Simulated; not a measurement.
# Sc10Sn6, r2SCAN: a self-consistent calculation at fixed positions

Program: an electronic-structure code (development build), plane waves with its own PAW datasets. The cell is strained, with displaced atoms. It was generated, and needn't be a real material.

## Input

Lengths are in Å, energies in eV and positions fractional. Keys for the starting density, mixing and convergence are left out.

```yaml
crystal:
  lattice:
    - [8.27616, 0.107334, 0.021782]
    - [-4.045126, 6.91576, 0.041737]
    - [0.015796, 0.044069, 6.005572]
  atoms:
    - { symbol: Sc, position: [0.20277, 0.981009, 0.2593] }
    - { symbol: Sc, position: [0.212099, 0.239776, 0.768416] }
    - { symbol: Sc, position: [0.971034, 0.24031, 0.253549] }
    - { symbol: Sc, position: [0.815453, 0.039925, 0.787418] }
    - { symbol: Sc, position: [0.775771, 0.741624, 0.285462] }
    - { symbol: Sc, position: [0.044182, 0.797039, 0.766877] }
    - { symbol: Sc, position: [0.324485, 0.675692, 0.974118] }
    - { symbol: Sc, position: [0.636947, 0.348743, 0.522934] }
    - { symbol: Sc, position: [0.655096, 0.318546, 0.944128] }
    - { symbol: Sc, position: [0.305152, 0.661338, 0.521592] }
    - { symbol: Sn, position: [0.632532, 0.018689, 0.243298] }
    - { symbol: Sn, position: [0.554091, 0.567327, 0.699499] }
    - { symbol: Sn, position: [0.00709, 0.596756, 0.254361] }
    - { symbol: Sn, position: [0.444104, 0.040451, 0.723283] }
    - { symbol: Sn, position: [0.341025, 0.372082, 0.26834] }
    - { symbol: Sn, position: [0.015954, 0.399276, 0.658493] }
kpoints:
  mp_grid: { grid: [3, 3, 3], shift: [0.5, 0.5, 0.5] }
magnetization:
  spin_polarized: false
scf:
  occupations: { method: fermi_dirac }
  lower_state_search: "off"
hamiltonian:
  pseudopotentials: { kind: paw }
  xc: r2scan
basis:
  ecutwfc: 500
```

## Result

- Free energy: -57640.6611 eV per cell, -3602.5413 eV per atom (its zero depends on the PAW datasets)
- Energy extrapolated to zero smearing: -57640.4997 eV per cell
- Valence electrons: 194
- k-points at the start of the run: 14
- Spin: not polarised

Electrons near each atom are the smooth valence density's integral over a sphere (radii in Å: Sc 1.40, Sn 1.40). The spheres may overlap, only waves up to 11 Å⁻¹ are summed, and the values aren't ionic charges.

| Atom | Electrons |
|---|---|
| Sc 1 | 9.52 |
| Sc 2 | 9.67 |
| Sc 3 | 9.82 |
| Sc 4 | 9.53 |
| Sc 5 | 9.47 |
| Sc 6 | 9.43 |
| Sc 7 | 9.58 |
| Sc 8 | 10.01 |
| Sc 9 | 9.76 |
| Sc 10 | 9.94 |
| Sn 11 | 12.54 |
| Sn 12 | 12.69 |
| Sn 13 | 12.70 |
| Sn 14 | 12.73 |
| Sn 15 | 12.54 |
| Sn 16 | 12.84 |

Long-wave Fourier components of the smooth valence density, as the integral over the cell of the density times exp(-iG·r), in electrons:

| h k l | d, Å | Re | Im |
|---|---|---|---|
| 1 0 0 | 7.198 | -3.76 | -6.85 |
| 1 -1 0 | 7.034 | -12.6 | 3.56 |
| 0 1 0 | 6.967 | -12.5 | -10.3 |
| 0 0 1 | 6.005 | -12.7 | 4.58 |
| 1 0 1 | 4.638 | 3.59 | -9.38 |
| 1 0 -1 | 4.584 | -2.68 | 12.0 |
| 0 1 1 | 4.582 | 17.4 | -0.65 |
| 1 -1 -1 | 4.574 | -2.70 | 0.96 |
| 1 -1 1 | 4.560 | 0.18 | -0.20 |
| 0 1 -1 | 4.516 | 6.10 | 2.31 |
| 2 -1 0 | 4.137 | -4.99 | 2.29 |
| 1 1 0 | 4.096 | 2.29 | 11.4 |
| 1 -2 0 | 4.006 | -14.0 | -0.09 |
| 2 0 0 | 3.599 | 3.50 | -7.97 |

This state isn't known to be the ground state.
